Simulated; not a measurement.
# HoSn3, r2SCAN: a self-consistent calculation at fixed positions

Program: an electronic-structure code (development build), plane waves with its own PAW datasets. The cell is a known structure type with other elements put in, then strained and with its atoms displaced. It was generated, and needn't be a real material.

## Input

Lengths are in Å, energies in eV and positions fractional. Keys for the starting density, mixing and convergence are left out.

```yaml
crystal:
  lattice:
    - [4.527759, -0.137087, -0.222227]
    - [-0.137087, 4.448277, 0.106698]
    - [-0.222227, 0.106698, 4.49177]
  atoms:
    - { symbol: Ho, position: [0.968017, 0.888556, 0.033453] }
    - { symbol: Sn, position: [0.983084, 0.555028, 0.518829] }
    - { symbol: Sn, position: [0.593962, 0.996003, 0.564228] }
    - { symbol: Sn, position: [0.495714, 0.5369, 0.978426] }
kpoints:
  mp_grid: { grid: [4, 4, 4], shift: [0.0, 0.5, 0.5] }
magnetization:
  spin_polarized: false
scf:
  occupations: { method: gaussian, width: 0.0848 }
  lower_state_search: standard
hamiltonian:
  pseudopotentials: { kind: paw }
  xc: r2scan
basis:
  ecutwfc: 500
```

## Result

- Free energy: -29441.6298 eV per cell, -7360.4074 eV per atom (its zero depends on the PAW datasets)
- Energy extrapolated to zero smearing: -29441.5963 eV per cell
- Valence electrons: 63
- k-points at the start of the run: 32
- Spin: not polarised

Electrons near each atom are the smooth valence density's integral over a sphere (radii in Å: Ho 1.40, Sn 1.40). The spheres may overlap, only waves up to 11 Å⁻¹ are summed, and the values aren't ionic charges.

| Atom | Electrons |
|---|---|
| Ho 1 | 19.45 |
| Sn 2 | 12.56 |
| Sn 3 | 12.55 |
| Sn 4 | 12.51 |

Long-wave Fourier components of the smooth valence density, as its integral over the cell times exp(-iG·r), in electrons:

| h k l | d, Å | Re | Im |
|---|---|---|---|
| 1 0 0 | 4.505 | 7.58 | 10.2 |
| 0 0 1 | 4.472 | 6.63 | 3.34 |
| 0 1 0 | 4.439 | 3.07 | 17.2 |
| 1 0 -1 | 3.339 | 4.57 | 3.20 |
| 1 -1 0 | 3.257 | 5.99 | -3.44 |
| 0 1 1 | 3.221 | 3.55 | 7.01 |
| 0 1 -1 | 3.084 | 1.09 | 8.60 |
| 1 1 0 | 3.075 | 1.37 | 15.7 |
| 1 0 1 | 3.032 | 1.69 | -8.16 |
| 1 -1 -1 | 2.770 | 33.7 | -0.26 |
| 1 1 -1 | 2.577 | 25.9 | 6.48 |
| 1 -1 1 | 2.514 | 25.3 | -8.60 |
| 1 1 1 | 2.493 | 25.9 | -0.94 |
| 2 0 0 | 2.253 | 24.0 | 0.20 |

This state isn't known to be the ground state.
